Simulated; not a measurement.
# V2Ni4, a composed functional: a self-consistent calculation at fixed positions

Program: an electronic-structure code (development build), plane waves with its own PAW datasets. The cell is a known structure type with other elements put in, at an estimated volume. It was generated, and needn't be a real material.

## Input

Lengths are in Å, energies in eV and positions fractional. Keys for the starting density, mixing and convergence are left out.

```yaml
crystal:
  lattice:
    - [0.0, 3.4413345, 3.4413345]
    - [3.4413345, 0.0, 3.4413345]
    - [3.4413345, 3.4413345, 0.0]
  atoms:
    - { symbol: V, position: [0.0, 0.0, 0.0] }
    - { symbol: V, position: [0.25, 0.25, 0.25] }
    - { symbol: Ni, position: [0.625, 0.625, 0.625] }
    - { symbol: Ni, position: [0.125, 0.625, 0.625] }
    - { symbol: Ni, position: [0.625, 0.625, 0.125] }
    - { symbol: Ni, position: [0.625, 0.125, 0.625] }
kpoints:
  mp_grid: { grid: [5, 5, 5], shift: [0.0, 0.0, 0.0] }
magnetization:
  spin_polarized: false
scf:
  occupations: { method: gaussian, width: 0.0813 }
  lower_state_search: "off"
hamiltonian:
  pseudopotentials: { kind: paw }
  xc: { exchange: { rpw86: 0.62, pbe: 0.38 }, correlation: lyp }
basis:
  ecutwfc: 420
```

## Result

- Free energy: -29281.5119 eV per cell, -4880.2520 eV per atom (its zero depends on the PAW datasets)
- Energy extrapolated to zero smearing: -29281.4798 eV per cell
- Valence electrons: 98
- k-points at the start of the run: 10
- Spin: not polarised

Electrons near each atom are the smooth valence density's integral over a sphere (radii in Å: V 1.40, Ni 1.38). The spheres may overlap, only waves up to 11 Å⁻¹ are summed, and the values aren't ionic charges.

| Atom | Electrons |
|---|---|
| V 1 | 11.81 |
| V 2 | 11.81 |
| Ni 3 | 17.89 |
| Ni 4 | 17.89 |
| Ni 5 | 17.89 |
| Ni 6 | 17.89 |

Long-wave Fourier components of the smooth valence density, as the integral over the cell of the density times exp(-iG·r), in electrons:

| h k l | d, Å | Re | Im |
|---|---|---|---|
| 0 0 1 | 3.974 | -11.6 | 11.6 |
| 0 1 0 | 3.974 | -11.6 | 11.6 |
| 1 0 0 | 3.974 | -11.6 | 11.6 |
| 1 1 1 | 3.974 | -11.6 | -11.6 |
| 0 1 -1 | 2.433 | 13.9 | 0.00 |
| 1 0 -1 | 2.433 | 13.9 | 0.00 |
| 1 1 2 | 2.433 | 13.9 | 0.00 |
| 1 2 1 | 2.433 | 13.9 | 0.00 |
| 1 -1 0 | 2.433 | 13.9 | 0.00 |
| 2 1 1 | 2.433 | 13.9 | 0.00 |
| 0 1 2 | 2.075 | 21.2 | 21.2 |
| 0 2 1 | 2.075 | 21.2 | 21.2 |
| 1 0 2 | 2.075 | 21.2 | 21.2 |
| 1 1 -1 | 2.075 | 21.2 | -21.2 |

This state isn't known to be the ground state. Spin polarisation was switched off, and a magnetic state may lie much lower.
